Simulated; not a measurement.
# Ge2Au2Dy2, r2SCAN: a self-consistent calculation at fixed positions

Program: an electronic-structure code (development build), plane waves with its own PAW datasets. The cell matches entry 1510120 of the Crystallography Open Database, at 0.984 times its volume per atom.

## Input

Lengths are in Å, energies in eV and positions fractional. Keys for the starting density, mixing and convergence are left out.

```yaml
crystal:
  lattice:
    - [4.387083, 0.0, 0.0]
    - [-2.193542, 3.799328, 0.0]
    - [0.0, 0.0, 7.247489]
  atoms:
    - { symbol: Ge, position: [0.3333, 0.6667, 0.48] }
    - { symbol: Ge, position: [0.6666, 0.3333, 0.98] }
    - { symbol: Au, position: [0.3333, 0.6667, 0.046] }
    - { symbol: Au, position: [0.6666, 0.3333, 0.546] }
    - { symbol: Dy, position: [0.0, 0.0, 0.0] }
    - { symbol: Dy, position: [0.0, 0.0, 0.5] }
kpoints:
  mp_grid: { grid: [5, 5, 3], shift: [0.0, 0.0, 0.0] }
magnetization:
  spin_polarized: false
scf:
  occupations: { method: fermi_dirac }
  lower_state_search: standard
hamiltonian:
  pseudopotentials: { kind: paw }
  xc: r2scan
basis:
  ecutwfc: 500
```

## Result

- Free energy: -56155.5557 eV per cell, -9359.2593 eV per atom (its zero depends on the PAW datasets)
- Energy extrapolated to zero smearing: -56155.2688 eV per cell
- Valence electrons: 106
- k-points at the start of the run: 24
- Spin: not polarised

Electrons near each atom are the smooth valence density's integral over a sphere (radii in Å: Ge 1.40, Au 1.40, Dy 1.40). The spheres may overlap, only waves up to 11 Å⁻¹ are summed, and the values aren't ionic charges.

| Atom | Electrons |
|---|---|
| Ge 1 | 13.46 |
| Ge 2 | 13.46 |
| Au 3 | 18.38 |
| Au 4 | 18.38 |
| Dy 5 | 18.56 |
| Dy 6 | 18.56 |

Long-wave Fourier components of the smooth valence density, as its integral over the cell times exp(-iG·r), in electrons:

| h k l | d, Å | Re | Im |
|---|---|---|---|
| 0 1 0 | 3.799 | 4.20 | 0.00 |
| 1 -1 0 | 3.799 | 4.19 | -0.01 |
| 1 0 0 | 3.799 | 4.19 | -0.01 |
| 0 0 2 | 3.624 | 72.2 | -9.44 |
| 0 1 1 | 3.365 | 8.56 | 3.63 |
| 0 1 -1 | 3.365 | -8.56 | 3.63 |
| 1 -1 1 | 3.365 | 8.56 | 3.63 |
| 1 -1 -1 | 3.365 | -8.56 | 3.62 |
| 1 0 1 | 3.365 | -8.56 | -3.63 |
| 1 0 -1 | 3.365 | 8.56 | -3.62 |
| 0 1 2 | 2.622 | 5.86 | 3.33 |
| 0 1 -2 | 2.622 | 5.86 | -3.33 |
| 1 0 2 | 2.622 | 5.85 | 3.33 |
| 1 0 -2 | 2.622 | 5.86 | -3.34 |

This state isn't known to be the ground state.
